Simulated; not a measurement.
# O8Cr2Hg2, LDA: a self-consistent calculation at fixed positions

Program: an electronic-structure code (development build), plane waves with its own PAW datasets. The cell is a known structure type with other elements put in, at an estimated volume. It was generated, and needn't be a real material.

## Input

Lengths are in Å, energies in eV and positions fractional. Keys for the starting density, mixing and convergence are left out.

```yaml
crystal:
  lattice:
    - [0.0, 5.97437368, 0.0]
    - [5.56588601, -2.98718734, 0.0]
    - [1.92721143, 0.0, -4.70604084]
  atoms:
    - { symbol: O, position: [0.1888, 0.1964, 0.968] }
    - { symbol: O, position: [0.9924, 0.8036, 0.532] }
    - { symbol: O, position: [0.8112, 0.8036, 0.032] }
    - { symbol: O, position: [0.0076, 0.1964, 0.468] }
    - { symbol: O, position: [0.4782, 0.2282, 0.5312] }
    - { symbol: O, position: [0.25, 0.7718, 0.9688] }
    - { symbol: O, position: [0.5218, 0.7718, 0.4688] }
    - { symbol: O, position: [0.75, 0.2282, 0.0312] }
    - { symbol: Cr, position: [0.18801, 0.0, 0.75] }
    - { symbol: Cr, position: [0.81199, 0.0, 0.25] }
    - { symbol: Hg, position: [0.5, 0.5, 0.0] }
    - { symbol: Hg, position: [0.0, 0.5, 0.5] }
kpoints:
  mp_grid: { grid: [4, 4, 4], shift: [0.0, 0.5, 0.5] }
magnetization:
  spin_polarized: false
scf:
  occupations: { method: fermi_dirac }
  lower_state_search: "off"
hamiltonian:
  pseudopotentials: { kind: paw }
  xc: lda
basis:
  ecutwfc: 420
```

## Result

- Free energy: -38125.6673 eV per cell, -3177.1389 eV per atom (its zero depends on the PAW datasets)
- Energy extrapolated to zero smearing: -38125.6631 eV per cell
- Valence electrons: 116
- k-points at the start of the run: 20
- Spin: not polarised

Electrons near each atom are the smooth valence density's integral over a sphere (radii in Å: O 0.95, Cr 1.40, Hg 1.40). The spheres may overlap, only waves up to 11 Å⁻¹ are summed, and the values aren't ionic charges.

| Atom | Electrons |
|---|---|
| O 1 | 5.61 |
| O 2 | 5.61 |
| O 3 | 5.61 |
| O 4 | 5.61 |
| O 5 | 5.51 |
| O 6 | 5.51 |
| O 7 | 5.51 |
| O 8 | 5.51 |
| Cr 9 | 15.07 |
| Cr 10 | 15.07 |
| Hg 11 | 18.68 |
| Hg 12 | 18.68 |

Long-wave Fourier components of the smooth valence density, as its integral over the cell times exp(-iG·r), in electrons:

| h k l | d, Å | Re | Im |
|---|---|---|---|
| 1 0 0 | 5.168 | 13.1 | 0.00 |
| 1 -1 0 | 5.168 | 13.1 | 0.00 |
| 0 1 0 | 5.151 | 0.35 | 0.00 |
| 1 0 1 | 3.865 | -2.46 | 0.00 |
| 1 -1 -1 | 3.865 | 2.46 | 0.00 |
| 1 0 -1 | 3.191 | -43.9 | 0.00 |
| 1 -1 1 | 3.191 | 43.9 | 0.00 |
| 1 1 1 | 3.001 | 41.8 | 0.00 |
| 1 -2 -1 | 3.001 | -41.8 | 0.00 |
| 2 -1 0 | 2.987 | -32.9 | 0.00 |
| 1 1 0 | 2.977 | 8.99 | 0.00 |
| 1 -2 0 | 2.977 | 8.99 | 0.00 |
| 2 0 0 | 2.584 | 11.8 | 0.00 |
| 2 -2 0 | 2.584 | 11.8 | 0.00 |

This state isn't known to be the ground state.
